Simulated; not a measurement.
# V2O6Pb2, PBE +U: a self-consistent calculation at fixed positions

Program: an electronic-structure code (development build), plane waves with its own PAW datasets. The cell is a known structure type with other elements put in, at an estimated volume. It was generated, and needn't be a real material.

## Input

Lengths are in Å, energies in eV and positions fractional. Keys for the starting density, mixing and convergence are left out.

```yaml
crystal:
  lattice:
    - [0.0, 3.82227936, 3.82227936]
    - [3.82227936, 0.0, 3.82227936]
    - [3.82227936, 3.82227936, 0.0]
  atoms:
    - { symbol: V, position: [0.0, 0.0, 0.0], spin: 1.0 }
    - { symbol: V, position: [0.5, 0.5, 0.5], spin: 1.0 }
    - { symbol: O, position: [0.75, 0.25, 0.25] }
    - { symbol: O, position: [0.25, 0.75, 0.75] }
    - { symbol: O, position: [0.25, 0.75, 0.25] }
    - { symbol: O, position: [0.75, 0.25, 0.75] }
    - { symbol: O, position: [0.25, 0.25, 0.75] }
    - { symbol: O, position: [0.75, 0.75, 0.25] }
    - { symbol: Pb, position: [0.25, 0.25, 0.25] }
    - { symbol: Pb, position: [0.75, 0.75, 0.75] }
kpoints:
  mp_grid: { grid: [4, 4, 4], shift: [0.0, 0.0, 0.0] }
magnetization:
  spin_polarized: true
scf:
  occupations: { method: fermi_dirac }
hamiltonian:
  pseudopotentials: { kind: paw }
  xc: pbe
  hubbard:
    projectors: all-electron-ortho-atomic
    sites: [{ species: V, l: d, u_eff: 3.21 }]
basis:
  ecutwfc: 420
```

## Result

- Free energy: -33039.4594 eV per cell, -3303.9459 eV per atom (its zero depends on the PAW datasets)
- Energy extrapolated to zero smearing: -33039.4477 eV per cell
- Valence electrons: 90
- k-points at the start of the run: 36 (the crystal's symmetry wasn't imposed)
- Spin: collinear
- Total spin moment of the cell: about 2.0 μB

Electrons near each atom are the smooth valence density's integral over a sphere (radii in Å: V 1.40, O 0.95, Pb 1.40). The spheres may overlap, only waves up to 11 Å⁻¹ are summed, and the values aren't ionic charges. The spin moments are the program's own, from other spheres that don't overlap.

| Atom | Electrons | Spin moment, μB |
|---|---|---|
| V 1 | 13.54 | 0.83 |
| V 2 | 13.54 | 0.85 |
| O 3 | 5.75 | -0.04 |
| O 4 | 5.75 | -0.04 |
| O 5 | 5.75 | -0.03 |
| O 6 | 5.75 | -0.03 |
| O 7 | 5.75 | -0.03 |
| O 8 | 5.75 | -0.03 |
| Pb 9 | 11.85 | -0.01 |
| Pb 10 | 11.85 | -0.01 |

Long-wave Fourier components of the smooth valence density, as the integral over the cell of the density times exp(-iG·r), in electrons:

| h k l | d, Å | Re | Im |
|---|---|---|---|
| 0 1 1 | 3.822 | 10.8 | 0.00 |
| 1 0 1 | 3.822 | 10.7 | 0.00 |
| 1 1 0 | 3.822 | 10.7 | 0.00 |
| 1 2 1 | 2.703 | 20.0 | 0.00 |
| 2 1 1 | 2.703 | 20.1 | 0.00 |
| 0 1 -1 | 2.703 | 19.9 | 0.00 |
| 1 0 -1 | 2.703 | 20.0 | 0.00 |
| 1 1 2 | 2.703 | 20.0 | 0.00 |
| 1 -1 0 | 2.703 | 20.0 | 0.00 |
| 0 2 1 | 2.305 | -0.08 | 0.00 |
| 1 2 2 | 2.305 | -0.07 | 0.00 |
| 2 0 1 | 2.305 | 0.07 | 0.00 |
| 2 1 2 | 2.305 | 0.07 | 0.00 |
| 0 1 2 | 2.305 | -0.08 | 0.00 |

This state isn't known to be the ground state.
